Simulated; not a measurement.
# Cl12Ga2Er2, PBE: a self-consistent calculation at fixed positions

Program: an electronic-structure code (development build), plane waves with its own PAW datasets. The cell is a slab in vacuum. It was generated, and needn't be a real material.

## Input

Lengths are in Å, energies in eV and positions fractional. Keys for the starting density, mixing and convergence are left out.

```yaml
crystal:
  lattice:
    - [6.446686, 0.0, 0.0]
    - [-0.184543, -12.342743, 0.0]
    - [0.0, 0.0, 15.503959]
  atoms:
    - { symbol: Cl, position: [0.22294, 0.923279, 0.311691] }
    - { symbol: Cl, position: [0.650189, 0.597577, 0.084092] }
    - { symbol: Cl, position: [0.778535, 0.116581, 0.059711] }
    - { symbol: Cl, position: [0.35398, 0.442974, 0.282075] }
    - { symbol: Cl, position: [0.7856, 0.612928, 0.306722] }
    - { symbol: Cl, position: [0.354577, 0.212175, 0.176485] }
    - { symbol: Cl, position: [0.219352, 0.698814, 0.201324] }
    - { symbol: Cl, position: [0.644782, 0.103232, 0.331258] }
    - { symbol: Ga, position: [0.0065, 0.774116, 0.310644] }
    - { symbol: Ga, position: [0.504737, 0.271324, 0.310073] }
    - { symbol: Er, position: [0.000885, 0.084932, 0.21849] }
    - { symbol: Er, position: [0.021448, 0.721134, 0.037989] }
    - { symbol: Cl, position: [0.780442, 0.850493, 0.199548] }
    - { symbol: Cl, position: [0.818847, 0.324368, 0.233834] }
    - { symbol: Cl, position: [0.21435, 0.957135, 0.059716] }
    - { symbol: Cl, position: [0.212557, 0.481868, 0.023113] }
kpoints:
  mp_grid: { grid: [3, 2, 1], shift: [0.5, 0.5, 0.0] }
magnetization:
  spin_polarized: false
scf:
  occupations: { method: fermi_dirac }
  lower_state_search: "off"
hamiltonian:
  pseudopotentials: { kind: paw }
  xc: pbe
basis:
  ecutwfc: 420
```

## Result

- Free energy: -44708.0514 eV per cell, -2794.2532 eV per atom (its zero depends on the PAW datasets)
- Energy extrapolated to zero smearing: -44707.2983 eV per cell
- Valence electrons: 154
- k-points at the start of the run: 3
- Spin: not polarised

Electrons near each atom are the smooth valence density's integral over a sphere (radii in Å: Cl 1.28, Ga 1.40, Er 1.40). The spheres may overlap, only waves up to 11 Å⁻¹ are summed, and the values aren't ionic charges.

| Atom | Electrons |
|---|---|
| Cl 1 | 6.18 |
| Cl 2 | 6.05 |
| Cl 3 | 6.04 |
| Cl 4 | 6.06 |
| Cl 5 | 6.05 |
| Cl 6 | 6.17 |
| Cl 7 | 6.18 |
| Cl 8 | 6.20 |
| Ga 9 | 11.81 |
| Ga 10 | 11.83 |
| Er 11 | 19.72 |
| Er 12 | 19.69 |
| Cl 13 | 6.16 |
| Cl 14 | 6.13 |
| Cl 15 | 6.08 |
| Cl 16 | 5.99 |

Long-wave Fourier components of the smooth valence density, as its integral over the cell times exp(-iG·r), in electrons:

| h k l | d, Å | Re | Im |
|---|---|---|---|
| 0 0 1 | 15.504 | 39.6 | -111 |
| 0 1 0 | 12.343 | 14.0 | 10.5 |
| 0 1 1 | 9.656 | -5.53 | 0.76 |
| 0 1 -1 | 9.656 | 2.38 | 33.7 |
| 0 0 2 | 7.752 | -38.4 | -14.3 |
| 0 1 2 | 6.565 | -10.3 | 19.4 |
| 0 1 -2 | 6.565 | -22.6 | 29.2 |
| 1 0 0 | 6.446 | 34.8 | -3.00 |
| 0 2 0 | 6.171 | -21.4 | -22.9 |
| 1 0 1 | 5.952 | 25.1 | -26.0 |
| 1 0 -1 | 5.952 | 21.9 | 12.7 |
| 1 -1 0 | 5.749 | 11.8 | -35.2 |
| 0 2 1 | 5.734 | -15.7 | 0.18 |
| 0 2 -1 | 5.734 | 10.9 | -32.1 |

This state isn't known to be the ground state.
